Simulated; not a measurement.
# YRu2Ga2, revPBE: a self-consistent calculation at fixed positions

Program: an electronic-structure code (development build), plane waves with its own PAW datasets. The cell is a known structure type with other elements put in, at an estimated volume. It was generated, and needn't be a real material.

## Input

Lengths are in Å, energies in eV and positions fractional. Keys for the starting density, mixing and convergence are left out.

```yaml
crystal:
  lattice:
    - [0.0, 4.208372, 0.0]
    - [4.208372, 0.0, 0.0]
    - [2.104186, 2.104186, -4.82899]
  atoms:
    - { symbol: "Y", position: [0.0, 0.0, 0.0] }
    - { symbol: Ru, position: [0.75, 0.25, 0.5] }
    - { symbol: Ru, position: [0.25, 0.75, 0.5] }
    - { symbol: Ga, position: [0.375, 0.375, 0.25] }
    - { symbol: Ga, position: [0.625, 0.625, 0.75] }
kpoints:
  mp_grid: { grid: [5, 5, 4], shift: [0.5, 0.5, 0.5] }
magnetization:
  spin_polarized: false
scf:
  occupations: { method: fermi_dirac }
  lower_state_search: "off"
hamiltonian:
  pseudopotentials: { kind: paw }
  xc: revpbe
basis:
  ecutwfc: 420
```

## Result

- Free energy: -23196.9612 eV per cell, -4639.3922 eV per atom (its zero depends on the PAW datasets)
- Energy extrapolated to zero smearing: -23196.8951 eV per cell
- Valence electrons: 69
- k-points at the start of the run: 30
- Spin: not polarised

Electrons near each atom are the smooth valence density's integral over a sphere (radii in Å: Y 1.40, Ru 1.40, Ga 1.40). The spheres may overlap, only waves up to 11 Å⁻¹ are summed, and the values aren't ionic charges.

| Atom | Electrons |
|---|---|
| Y 1 | 8.85 |
| Ru 2 | 15.38 |
| Ru 3 | 15.38 |
| Ga 4 | 12.73 |
| Ga 5 | 12.73 |

Long-wave Fourier components of the smooth valence density, as its integral over the cell times exp(-iG·r), in electrons:

| h k l | d, Å | Re | Im |
|---|---|---|---|
| 0 0 1 | 4.829 | -18.3 | 0.00 |
| 0 1 0 | 3.858 | -7.80 | 0.00 |
| 0 1 1 | 3.858 | -7.80 | 0.00 |
| 1 0 0 | 3.858 | -7.80 | 0.00 |
| 1 0 1 | 3.858 | -7.80 | 0.00 |
| 1 1 1 | 2.976 | 4.06 | 0.00 |
| 1 -1 0 | 2.976 | 4.07 | 0.00 |
| 0 1 2 | 2.557 | 15.9 | 0.00 |
| 0 1 -1 | 2.557 | 15.9 | 0.00 |
| 1 0 2 | 2.557 | 15.9 | 0.00 |
| 1 0 -1 | 2.557 | 15.9 | 0.00 |
| 1 1 0 | 2.533 | 20.4 | 0.00 |
| 1 1 2 | 2.533 | 20.4 | 0.00 |
| 1 -1 1 | 2.533 | 20.4 | 0.00 |

This state isn't known to be the ground state.
